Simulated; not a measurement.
# Sr2SiTaO6, PBE with spin-orbit coupling: a self-consistent calculation at fixed positions

Program: an electronic-structure code (development build), plane waves with its own PAW datasets. The cell is a known structure type with other elements put in, then strained and with its atoms displaced. It was generated, and needn't be a real material.

## Input

Lengths are in Å, energies in eV and positions fractional. Keys for the starting density, mixing and convergence are left out.

```yaml
crystal:
  lattice:
    - [-0.057907, 5.545144, 0.033171]
    - [5.527061, -0.057907, -0.029665]
    - [2.755581, 2.720133, -3.936747]
  atoms:
    - { symbol: Sr, position: [0.747209, 0.257512, 0.486976] }
    - { symbol: Sr, position: [0.242958, 0.750601, 0.504529] }
    - { symbol: Si, position: [0.009077, 0.003908, 0.993926] }
    - { symbol: Ta, position: [0.50339, 0.495399, 0.985406] }
    - { symbol: O, position: [0.251433, 0.244164, 0.50073] }
    - { symbol: O, position: [0.756938, 0.751934, 0.484743] }
    - { symbol: O, position: [0.239273, 0.266616, 0.004837] }
    - { symbol: O, position: [0.259221, 0.767501, 0.998434] }
    - { symbol: O, position: [0.761044, 0.747475, 0.00482] }
    - { symbol: O, position: [0.737667, 0.236264, 0.987031] }
kpoints:
  mp_grid: { grid: [4, 4, 5], shift: [0.0, 0.5, 0.5] }
magnetization:
  noncollinear: true
  spin_orbit: true
scf:
  occupations: { method: fermi_dirac }
hamiltonian:
  pseudopotentials: { kind: paw_fr }
  xc: pbe
basis:
  ecutwfc: 420
```

## Result

- Free energy: -21096.1590 eV per cell, -2109.6159 eV per atom (its zero depends on the PAW datasets)
- Energy extrapolated to zero smearing: -21096.0868 eV per cell
- Valence electrons: 73
- k-points at the start of the run: 40
- Spin: spinor wavefunctions, with every site's spin moment under 0.01 μB

Electrons near each atom are the smooth valence density's integral over a sphere (radii in Å: Sr 1.40, Si 1.40, Ta 1.40, O 0.95). The spheres may overlap, only waves up to 11 Å⁻¹ are summed, and the values aren't ionic charges.

| Atom | Electrons |
|---|---|
| Sr 1 | 8.08 |
| Sr 2 | 8.08 |
| Si 3 | 4.35 |
| Ta 4 | 12.23 |
| O 5 | 5.75 |
| O 6 | 5.77 |
| O 7 | 5.84 |
| O 8 | 5.75 |
| O 9 | 5.75 |
| O 10 | 5.76 |

Long-wave Fourier components of the smooth valence density, as its integral over the cell times exp(-iG·r), in electrons:

| h k l | d, Å | Re | Im |
|---|---|---|---|
| 1 0 0 | 4.559 | -6.81 | 0.10 |
| 0 1 1 | 4.546 | -6.48 | -0.88 |
| 1 0 1 | 4.509 | -6.58 | -0.67 |
| 0 1 0 | 4.501 | -6.75 | -0.24 |
| 1 -1 0 | 3.955 | 8.05 | -1.36 |
| 0 0 1 | 3.938 | 8.12 | 0.20 |
| 1 1 1 | 3.874 | 7.90 | 1.92 |
| 1 -1 -1 | 2.813 | 6.53 | 0.90 |
| 2 0 1 | 2.772 | 6.60 | 0.65 |
| 1 -1 1 | 2.769 | 6.28 | 0.41 |
| 0 2 1 | 2.763 | 6.63 | 2.13 |
| 1 1 0 | 2.763 | 6.26 | 0.53 |
| 1 1 2 | 2.760 | 6.02 | 2.62 |
| 2 -1 0 | 2.392 | -2.67 | 0.37 |

This state isn't known to be the ground state.
